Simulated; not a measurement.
# Dy4Bi2, PBE: a self-consistent calculation at fixed positions

Program: an electronic-structure code (development build), plane waves with its own PAW datasets. The cell is a known structure type with other elements put in, at an estimated volume. It was generated, and needn't be a real material.

## Input

Lengths are in Å, energies in eV and positions fractional. Keys for the starting density, mixing and convergence are left out.

```yaml
crystal:
  lattice:
    - [2.712463, 4.698123, 0.0]
    - [-2.712463, 4.698123, 0.0]
    - [0.0, 0.0, 6.807509]
  atoms:
    - { symbol: Dy, position: [0.0, 0.0, 0.0] }
    - { symbol: Dy, position: [0.0, 0.0, 0.5] }
    - { symbol: Dy, position: [0.3333, 0.3334, 0.75] }
    - { symbol: Dy, position: [0.6666, 0.6667, 0.25] }
    - { symbol: Bi, position: [0.3333, 0.3334, 0.25] }
    - { symbol: Bi, position: [0.6666, 0.6667, 0.75] }
kpoints:
  mp_grid: { grid: [4, 4, 3], shift: [0.0, 0.0, 0.0] }
magnetization:
  spin_polarized: false
scf:
  occupations: { method: fermi_dirac }
  lower_state_search: "off"
hamiltonian:
  pseudopotentials: { kind: paw }
  xc: pbe
basis:
  ecutwfc: 420
```

## Result

- Free energy: -67204.5964 eV per cell, -11200.7661 eV per atom (its zero depends on the PAW datasets)
- Energy extrapolated to zero smearing: -67203.1115 eV per cell
- Valence electrons: 110
- k-points at the start of the run: 14
- Spin: not polarised

Electrons near each atom are the smooth valence density's integral over a sphere (radii in Å: Dy 1.40, Bi 1.40). The spheres may overlap, only waves up to 11 Å⁻¹ are summed, and the values aren't ionic charges.

| Atom | Electrons |
|---|---|
| Dy 1 | 17.94 |
| Dy 2 | 17.94 |
| Dy 3 | 17.98 |
| Dy 4 | 17.98 |
| Bi 5 | 13.00 |
| Bi 6 | 13.00 |

Long-wave Fourier components of the smooth valence density, as its integral over the cell times exp(-iG·r), in electrons:

| h k l | d, Å | Re | Im |
|---|---|---|---|
| 0 1 0 | 4.698 | 4.78 | 0.01 |
| 1 0 0 | 4.698 | 4.78 | -0.01 |
| 1 1 0 | 4.698 | 4.80 | 0.00 |
| 0 1 1 | 3.867 | 8.25 | 0.00 |
| 0 1 -1 | 3.867 | -8.25 | 0.00 |
| 1 0 1 | 3.867 | 8.25 | 0.00 |
| 1 0 -1 | 3.867 | -8.25 | 0.00 |
| 1 1 1 | 3.867 | -8.25 | 0.00 |
| 1 1 -1 | 3.867 | 8.25 | 0.00 |
| 0 0 2 | 3.404 | -18.1 | 0.00 |
| 0 1 2 | 2.756 | 42.9 | -0.01 |
| 0 1 -2 | 2.756 | 42.9 | -0.01 |
| 1 0 2 | 2.756 | 42.9 | 0.01 |
| 1 0 -2 | 2.756 | 42.9 | 0.01 |

This state isn't known to be the ground state.
